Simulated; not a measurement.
# CrO2H, PBEsol: a self-consistent calculation at fixed positions

Program: an electronic-structure code (development build), plane waves with its own PAW datasets. The cell matches entry 9012133 of the Crystallography Open Database, at 1.028 times its volume per atom.

## Input

Lengths are in Å, energies in eV and positions fractional. Keys for the starting density, mixing and convergence are left out.

```yaml
crystal:
  lattice:
    - [1.50628858, 0.86966089, 4.534842]
    - [-1.50628858, 0.86966089, 4.534842]
    - [0.0, -1.73931168, 4.534842]
  atoms:
    - { symbol: Cr, position: [0.0, 0.0, 0.0] }
    - { symbol: O, position: [0.6, 0.6, 0.6] }
    - { symbol: O, position: [0.4091, 0.4091, 0.4091] }
    - { symbol: H, position: [0.4868, 0.4868, 0.4868] }
kpoints:
  mp_grid: { grid: [7, 7, 7], shift: [0.5, 0.5, 0.5] }
magnetization:
  spin_polarized: false
scf:
  occupations: { method: fermi_dirac }
  lower_state_search: "off"
hamiltonian:
  pseudopotentials: { kind: paw }
  xc: pbesol
basis:
  ecutwfc: 420
```

## Result

- Free energy: -4486.7754 eV per cell, -1121.6938 eV per atom (its zero depends on the PAW datasets)
- Energy extrapolated to zero smearing: -4486.6916 eV per cell
- Valence electrons: 27
- k-points at the start of the run: 44
- Spin: not polarised

Electrons near each atom are the smooth valence density's integral over a sphere (radii in Å: Cr 1.40, O 0.95, H 0.66). The spheres may overlap, only waves up to 11 Å⁻¹ are summed, and the values aren't ionic charges.

| Atom | Electrons |
|---|---|
| Cr 1 | 14.15 |
| O 2 | 5.70 |
| O 3 | 5.83 |
| H 4 | 0.86 |

Long-wave Fourier components of the smooth valence density, as the integral over the cell of the density times exp(-iG·r), in electrons:

| h k l | d, Å | Re | Im |
|---|---|---|---|
| 1 1 1 | 4.535 | 13.1 | -0.36 |
| 0 0 1 | 2.562 | 1.38 | 0.16 |
| 0 1 0 | 2.562 | 1.38 | 0.16 |
| 1 0 0 | 2.562 | 1.38 | 0.16 |
| 0 1 1 | 2.436 | 11.1 | -0.08 |
| 1 0 1 | 2.436 | 11.1 | -0.08 |
| 1 1 0 | 2.436 | 11.1 | -0.08 |
| 2 2 2 | 2.267 | 1.53 | 1.24 |
| 1 1 2 | 2.070 | 2.57 | 0.68 |
| 1 2 1 | 2.070 | 2.57 | 0.68 |
| 2 1 1 | 2.070 | 2.57 | 0.68 |
| 1 2 2 | 1.883 | 11.3 | -0.92 |
| 2 1 2 | 1.883 | 11.3 | -0.92 |
| 2 2 1 | 1.883 | 11.3 | -0.92 |

This state isn't known to be the ground state. Spin polarisation was switched off, and a magnetic state may lie much lower.
